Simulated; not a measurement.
# K2Zn2Sb2, PBE: a self-consistent calculation at fixed positions

Program: an electronic-structure code (development build), plane waves with its own PAW datasets. The cell is a known structure type with other elements put in, then strained and with its atoms displaced. It was generated, and needn't be a real material.

## Input

Lengths are in Å, energies in eV and positions fractional. Keys for the starting density, mixing and convergence are left out.

```yaml
crystal:
  lattice:
    - [4.524211, 0.014193, 0.037682]
    - [-2.249814, 3.744003, -0.134996]
    - [0.091168, -0.324499, 10.560038]
  atoms:
    - { symbol: K, position: [0.964656, 0.024525, 0.008931] }
    - { symbol: K, position: [0.999807, 0.072811, 0.496954] }
    - { symbol: Zn, position: [0.31283, 0.628688, 0.760732] }
    - { symbol: Zn, position: [0.71988, 0.391324, 0.227823] }
    - { symbol: Sb, position: [0.269692, 0.694117, 0.24976] }
    - { symbol: Sb, position: [0.7182, 0.35829, 0.746615] }
kpoints:
  mp_grid: { grid: [5, 5, 2], shift: [0.0, 0.5, 0.0] }
magnetization:
  spin_polarized: false
scf:
  occupations: { method: fermi_dirac }
  lower_state_search: "off"
hamiltonian:
  pseudopotentials: { kind: paw }
  xc: pbe
basis:
  ecutwfc: 420
```

## Result

- Free energy: -22683.2755 eV per cell, -3780.5459 eV per atom (its zero depends on the PAW datasets)
- Energy extrapolated to zero smearing: -22683.2735 eV per cell
- Valence electrons: 72
- k-points at the start of the run: 26
- Spin: not polarised

Electrons near each atom are the smooth valence density's integral over a sphere (radii in Å: K 1.40, Zn 1.40, Sb 1.40). The spheres may overlap, only waves up to 11 Å⁻¹ are summed, and the values aren't ionic charges.

| Atom | Electrons |
|---|---|
| K 1 | 7.86 |
| K 2 | 7.85 |
| Zn 3 | 11.40 |
| Zn 4 | 11.56 |
| Sb 5 | 13.42 |
| Sb 6 | 13.30 |

Long-wave Fourier components of the smooth valence density, as the integral over the cell of the density times exp(-iG·r), in electrons:

| h k l | d, Å | Re | Im |
|---|---|---|---|
| 0 0 1 | 10.544 | 2.10 | -0.53 |
| 0 0 2 | 5.272 | -31.2 | -2.57 |
| 1 0 0 | 3.885 | 3.23 | 1.77 |
| 1 -1 0 | 3.860 | -13.6 | 1.90 |
| 0 1 0 | 3.746 | -12.7 | -0.98 |
| 1 -1 1 | 3.680 | -4.16 | 2.00 |
| 1 0 -1 | 3.666 | 2.31 | 4.82 |
| 1 0 1 | 3.625 | -3.40 | -1.31 |
| 0 1 -1 | 3.600 | -5.89 | 4.10 |
| 1 -1 -1 | 3.572 | 3.16 | -3.59 |
| 0 0 3 | 3.515 | -5.02 | -1.86 |
| 0 1 1 | 3.463 | 4.08 | -1.05 |
| 1 -1 2 | 3.186 | 28.0 | 7.24 |
| 1 0 -2 | 3.153 | 14.3 | 1.34 |

This state isn't known to be the ground state.
